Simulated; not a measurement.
# Ag2Ga2Se4, PBE: a self-consistent calculation at fixed positions

Program: an electronic-structure code (development build), plane waves with its own PAW datasets. The cell matches entry 1509351 of the Crystallography Open Database, at 1.039 times its volume per atom.

## Input

Lengths are in Å, energies in eV and positions fractional. Keys for the starting density, mixing and convergence are left out.

```yaml
crystal:
  lattice:
    - [0.0, 6.049119, 0.0]
    - [6.049119, 0.0, 0.0]
    - [3.02456, 3.02456, -5.509327]
  atoms:
    - { symbol: Ag, position: [0.0, 0.0, 0.0] }
    - { symbol: Ag, position: [0.75, 0.25, 0.5] }
    - { symbol: Ga, position: [0.5, 0.5, 0.0] }
    - { symbol: Ga, position: [0.25, 0.75, 0.5] }
    - { symbol: Se, position: [0.375, 0.395, 0.75] }
    - { symbol: Se, position: [0.605, 0.125, 0.25] }
    - { symbol: Se, position: [0.875, 0.855, 0.75] }
    - { symbol: Se, position: [0.145, 0.625, 0.25] }
kpoints:
  mp_grid: { grid: [4, 4, 3], shift: [0.0, 0.0, 0.5] }
magnetization:
  spin_polarized: false
scf:
  occupations: { method: fermi_dirac, width: 0.1495 }
  lower_state_search: "off"
hamiltonian:
  pseudopotentials: { kind: paw }
  xc: pbe
basis:
  ecutwfc: 420
```

## Result

- Free energy: -44627.0440 eV per cell, -5578.3805 eV per atom (its zero depends on the PAW datasets)
- Energy extrapolated to zero smearing: -44627.0401 eV per cell
- Valence electrons: 128
- k-points at the start of the run: 17
- Spin: not polarised

Electrons near each atom are the smooth valence density's integral over a sphere (radii in Å: Ag 1.40, Ga 1.40, Se 1.40). The spheres may overlap, only waves up to 11 Å⁻¹ are summed, and the values aren't ionic charges.

| Atom | Electrons |
|---|---|
| Ag 1 | 18.11 |
| Ag 2 | 18.11 |
| Ga 3 | 12.06 |
| Ga 4 | 12.06 |
| Se 5 | 15.11 |
| Se 6 | 15.11 |
| Se 7 | 15.11 |
| Se 8 | 15.11 |

Long-wave Fourier components of the smooth valence density, as its integral over the cell times exp(-iG·r), in electrons:

| h k l | d, Å | Re | Im |
|---|---|---|---|
| 0 1 1 | 5.303 | 2.79 | 2.79 |
| 1 0 0 | 5.303 | 2.79 | 2.79 |
| 1 0 1 | 5.303 | 2.79 | -2.79 |
| 0 1 0 | 5.303 | 2.79 | -2.79 |
| 1 -1 -1 | 3.379 | 46.4 | -46.4 |
| 1 1 0 | 3.379 | 46.4 | 46.4 |
| 1 -1 1 | 3.379 | 46.4 | 46.4 |
| 1 1 2 | 3.379 | 46.4 | -46.4 |
| 0 1 2 | 3.139 | 5.88 | -5.88 |
| 0 1 -1 | 3.139 | 5.88 | 5.87 |
| 1 0 2 | 3.139 | 5.88 | 5.88 |
| 1 0 -1 | 3.139 | 5.87 | -5.88 |
| 0 2 1 | 3.025 | 0.51 | 0.00 |
| 2 0 1 | 3.025 | 0.51 | 0.00 |

This state isn't known to be the ground state.
